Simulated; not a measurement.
# Fe2S2C, r2SCAN +U: a self-consistent calculation at fixed positions

Program: an electronic-structure code (development build), plane waves with its own PAW datasets. The cell is a known structure type with other elements put in, at an estimated volume. It was generated, and needn't be a real material.

## Input

Lengths are in Å, energies in eV and positions fractional. Keys for the starting density, mixing and convergence are left out.

```yaml
crystal:
  lattice:
    - [1.589133, 2.752452, 0.0]
    - [-1.589133, 2.752452, 0.0]
    - [0.0, -1.834968, 8.240126]
  atoms:
    - { symbol: Fe, position: [0.374, 0.374, 0.122], spin: 4.0 }
    - { symbol: Fe, position: [0.626, 0.626, 0.878], spin: 4.0 }
    - { symbol: S, position: [0.23, 0.23, 0.69] }
    - { symbol: S, position: [0.77, 0.77, 0.31] }
    - { symbol: C, position: [0.0, 0.0, 0.0] }
kpoints:
  mp_grid: { grid: [7, 7, 3], shift: [0.0, 0.0, 0.0] }
magnetization:
  spin_polarized: true
scf:
  occupations: { method: methfessel_paxton, width: 0.0382 }
hamiltonian:
  pseudopotentials: { kind: paw }
  xc: r2scan
  hubbard:
    projectors: all-electron-ortho-atomic
    sites: [{ species: Fe, l: d, u_eff: 6.3 }, { species: S, l: p, u_eff: 0.0 }]
    v: [{ species: [Fe, S], l: [d, p], v: 1.5, r_cut: 2.882 }]
basis:
  ecutwfc: 500
```

## Result

- Free energy: -11028.2756 eV per cell, -2205.6551 eV per atom (its zero depends on the PAW datasets)
- Energy extrapolated to zero smearing: -11028.2754 eV per cell
- Valence electrons: 48
- k-points at the start of the run: 74 (the crystal's symmetry wasn't imposed)
- Spin: collinear
- Total spin moment of the cell: about 6.1 μB

Electrons near each atom are the smooth valence density's integral over a sphere (radii in Å: Fe 1.40, S 1.32, C 1.06). The spheres may overlap, only waves up to 11 Å⁻¹ are summed, and the values aren't ionic charges. The spin moments are the program's own, from other spheres that don't overlap.

| Atom | Electrons | Spin moment, μB |
|---|---|---|
| Fe 1 | 15.83 | 3.54 |
| Fe 2 | 15.97 | 2.95 |
| S 3 | 5.24 | -0.38 |
| S 4 | 5.28 | 0.10 |
| C 5 | 3.90 | -0.45 |

Long-wave Fourier components of the smooth valence density, as its integral over the cell times exp(-iG·r), in electrons:

| h k l | d, Å | Re | Im |
|---|---|---|---|
| 0 0 1 | 8.240 | 21.5 | 0.03 |
| 0 0 2 | 4.120 | -1.59 | 0.10 |
| 0 0 3 | 2.747 | -8.30 | 0.11 |
| 0 1 0 | 2.736 | -12.3 | 0.06 |
| 1 0 0 | 2.736 | -12.3 | 0.06 |
| 1 1 -1 | 2.736 | -12.4 | -0.09 |
| 0 1 -1 | 2.687 | -2.23 | 0.08 |
| 1 0 -1 | 2.687 | -2.23 | 0.08 |
| 1 1 0 | 2.687 | -2.23 | -0.08 |
| 0 1 1 | 2.514 | -15.1 | 0.00 |
| 1 0 1 | 2.514 | -15.1 | 0.00 |
| 1 1 -2 | 2.514 | -15.2 | 0.00 |
| 0 1 -2 | 2.405 | 17.0 | 0.07 |
| 1 0 -2 | 2.405 | 17.0 | 0.07 |

This state isn't known to be the ground state.
